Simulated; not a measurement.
# Cs2YCl6Na, PBEsol: a self-consistent calculation at fixed positions

Program: an electronic-structure code (development build), plane waves with its own PAW datasets. The cell is strained, with displaced atoms. It was generated, and needn't be a real material.

## Input

Lengths are in Å, energies in eV and positions fractional. Keys for the starting density, mixing and convergence are left out.

```yaml
crystal:
  lattice:
    - [0.014006, 5.427011, 5.714189]
    - [5.421172, 0.081301, 5.646894]
    - [5.396297, 5.33484, 0.106177]
  atoms:
    - { symbol: Cs, position: [0.239898, 0.225051, 0.26668] }
    - { symbol: Cs, position: [0.753542, 0.752975, 0.743787] }
    - { symbol: "Y", position: [0.993206, 0.006119, 0.000814] }
    - { symbol: Cl, position: [0.758274, 0.2474, 0.239582] }
    - { symbol: Cl, position: [0.240505, 0.772373, 0.232916] }
    - { symbol: Cl, position: [0.238295, 0.773769, 0.744504] }
    - { symbol: Cl, position: [0.747858, 0.23806, 0.757525] }
    - { symbol: Cl, position: [0.242834, 0.247406, 0.75355] }
    - { symbol: Cl, position: [0.764455, 0.76339, 0.248982] }
    - { symbol: Na, position: [0.503647, 0.489028, 0.499363] }
kpoints:
  mp_grid: { grid: [3, 3, 3], shift: [0.0, 0.0, 0.5] }
magnetization:
  spin_polarized: false
scf:
  occupations: { method: fermi_dirac, width: 0.0187 }
  lower_state_search: "off"
hamiltonian:
  pseudopotentials: { kind: paw }
  xc: pbesol
basis:
  ecutwfc: 420
```

## Result

- Free energy: -22828.7073 eV per cell, -2282.8707 eV per atom (its zero depends on the PAW datasets)
- Energy extrapolated to zero smearing: -22828.7073 eV per cell
- Valence electrons: 80
- k-points at the start of the run: 14
- Spin: not polarised

Electrons near each atom are the smooth valence density's integral over a sphere (radii in Å: Cs 1.40, Y 1.40, Cl 1.28, Na 1.40). The spheres may overlap, only waves up to 11 Å⁻¹ are summed, and the values aren't ionic charges.

| Atom | Electrons |
|---|---|
| Cs 1 | 6.67 |
| Cs 2 | 6.67 |
| Y 3 | 8.84 |
| Cl 4 | 6.23 |
| Cl 5 | 6.23 |
| Cl 6 | 6.22 |
| Cl 7 | 6.23 |
| Cl 8 | 6.20 |
| Cl 9 | 6.21 |
| Na 10 | 8.24 |

Long-wave Fourier components of the smooth valence density, as its integral over the cell times exp(-iG·r), in electrons:

| h k l | d, Å | Re | Im |
|---|---|---|---|
| 1 1 1 | 6.371 | 1.54 | -0.54 |
| 1 0 0 | 6.351 | 3.15 | 0.54 |
| 0 1 0 | 6.248 | 4.78 | -0.95 |
| 0 0 1 | 6.211 | 0.99 | 0.02 |
| 1 1 0 | 5.625 | 15.6 | -0.65 |
| 0 1 1 | 5.402 | 15.4 | -0.55 |
| 1 0 1 | 5.338 | 15.4 | -0.13 |
| 2 1 1 | 3.935 | 13.6 | 1.39 |
| 1 2 1 | 3.910 | 13.4 | 3.38 |
| 1 0 -1 | 3.882 | 13.3 | 1.19 |
| 0 1 -1 | 3.812 | 13.2 | 0.90 |
| 1 -1 0 | 3.801 | 13.3 | -1.82 |
| 1 1 2 | 3.793 | 13.1 | -1.13 |
| 2 2 1 | 3.399 | -1.73 | -0.26 |

This state isn't known to be the ground state.
